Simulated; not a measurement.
# Co2O2, r2SCAN: a self-consistent calculation at fixed positions

Program: an electronic-structure code (development build), plane waves with its own PAW datasets. The cell is a known structure type with other elements put in, at an estimated volume. It was generated, and needn't be a real material.

## Input

Lengths are in Å, energies in eV and positions fractional. Keys for the starting density, mixing and convergence are left out.

```yaml
crystal:
  lattice:
    - [4.31224475, 2.15612238, 2.15612238]
    - [2.15612238, 4.31224475, 2.15612238]
    - [2.15612238, 2.15612238, 4.31224475]
  atoms:
    - { symbol: Co, position: [0.0, 0.0, 0.0], spin: 3.0 }
    - { symbol: Co, position: [0.5, 0.5, 0.5], spin: -3.0 }
    - { symbol: O, position: [0.25, 0.25, 0.25] }
    - { symbol: O, position: [0.75, 0.75, 0.75] }
kpoints:
  mp_grid: { grid: [7, 7, 7], shift: [0.0, 0.0, 0.0] }
magnetization:
  spin_polarized: true
scf:
  occupations: { method: fermi_dirac }
hamiltonian:
  pseudopotentials: { kind: paw }
  xc: r2scan
basis:
  ecutwfc: 500
```

## Result

- Free energy: -11399.2957 eV per cell, -2849.8239 eV per atom (its zero depends on the PAW datasets)
- Energy extrapolated to zero smearing: -11399.2948 eV per cell
- Valence electrons: 46
- k-points at the start of the run: 44
- Spin: collinear
- Total spin moment of the cell: about 0.0 μB

Electrons near each atom are the smooth valence density's integral over a sphere (radii in Å: Co 1.39, O 0.95). The spheres may overlap, only waves up to 11 Å⁻¹ are summed, and the values aren't ionic charges. The spin moments are the program's own, from other spheres that don't overlap.

| Atom | Electrons | Spin moment, μB |
|---|---|---|
| Co 1 | 16.37 | 2.54 |
| Co 2 | 16.37 | -2.54 |
| O 3 | 5.76 | 0.00 |
| O 4 | 5.76 | 0.00 |

Long-wave Fourier components of the smooth valence density, as its integral over the cell times exp(-iG·r), in electrons:

| h k l | d, Å | Re | Im |
|---|---|---|---|
| 2 2 2 | 2.490 | 14.8 | 0.00 |
| 1 0 1 | 2.490 | 14.7 | 0.00 |
| 1 1 0 | 2.490 | 14.7 | 0.00 |
| 0 1 1 | 2.490 | 14.7 | 0.00 |
| 2 1 1 | 2.156 | 27.1 | 0.00 |
| 1 1 2 | 2.156 | 27.1 | 0.00 |
| 1 2 1 | 2.156 | 27.1 | 0.00 |
| 3 2 3 | 1.525 | 18.5 | 0.00 |
| 2 3 3 | 1.525 | 18.5 | 0.00 |
| 3 3 2 | 1.525 | 18.5 | 0.00 |
| 0 1 -1 | 1.525 | 18.2 | 0.00 |
| 1 -1 0 | 1.525 | 18.2 | 0.00 |
| 1 0 -1 | 1.525 | 18.2 | 0.00 |
| 4 3 3 | 1.300 | 9.33 | 0.00 |

This state isn't known to be the ground state.
